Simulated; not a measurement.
# MgOS2, r2SCAN: a self-consistent calculation at fixed positions

Program: an electronic-structure code (development build), plane waves with its own PAW datasets. The system is an isolated atom, molecule or cluster in a periodic box.

## Input

Lengths are in Å, energies in eV and positions fractional. Keys for the starting density, mixing and convergence are left out.

```yaml
crystal:
  lattice:
    - [12.967314, 0.0, 0.0]
    - [0.0, 12.967314, 0.0]
    - [0.0, 0.0, 12.967314]
  atoms:
    - { symbol: Mg, position: [0.5, 0.5, 0.5] }
    - { symbol: O, position: [0.623787913, 0.5, 0.550854156] }
    - { symbol: S, position: [0.41666984, 0.644332071, 0.568466861] }
    - { symbol: S, position: [0.41666984, 0.355667929, 0.568466861] }
kpoints:
  mp_grid: { grid: [1, 1, 1], shift: [0.0, 0.0, 0.0] }
magnetization:
  spin_polarized: false
scf:
  occupations: { method: gaussian, width: 0.0679 }
  lower_state_search: "off"
hamiltonian:
  pseudopotentials: { kind: paw }
  xc: r2scan
basis:
  ecutwfc: 500
```

## Result

- Free energy: -4298.2484 eV per cell, -1074.5621 eV per atom (its zero depends on the PAW datasets)
- Energy extrapolated to zero smearing: -4298.2115 eV per cell
- Valence electrons: 28
- k-points at the start of the run: 1
- Spin: not polarised

Electrons near each atom are the smooth valence density's integral over a sphere (radii in Å: Mg 1.40, O 0.95, S 1.32). The spheres may overlap, only waves up to 11 Å⁻¹ are summed, and the values aren't ionic charges.

| Atom | Electrons |
|---|---|
| Mg 1 | 9.82 |
| O 2 | 5.39 |
| S 3 | 4.89 |
| S 4 | 4.89 |

Long-wave Fourier components of the smooth valence density, as its integral over the cell times exp(-iG·r), in electrons:

| h k l | d, Å | Re | Im |
|---|---|---|---|
| 0 0 1 | 12.967 | -25.7 | 6.93 |
| 0 1 0 | 12.967 | -22.7 | 0.00 |
| 1 0 0 | 12.967 | -23.7 | -1.44 |
| 0 1 1 | 9.169 | 21.1 | -4.88 |
| 0 1 -1 | 9.169 | 21.1 | 4.88 |
| 1 0 1 | 9.169 | 22.8 | -4.51 |
| 1 0 -1 | 9.169 | 20.9 | 6.44 |
| 1 1 0 | 9.169 | 19.3 | -0.87 |
| 1 -1 0 | 9.169 | 19.3 | -0.87 |
| 1 1 1 | 7.487 | -18.1 | 4.81 |
| 1 1 -1 | 7.487 | -18.0 | -2.77 |
| 1 -1 1 | 7.487 | -18.1 | 4.81 |
| 1 -1 -1 | 7.487 | -18.0 | -2.77 |
| 0 0 2 | 6.484 | 20.0 | -11.3 |

This state isn't known to be the ground state.
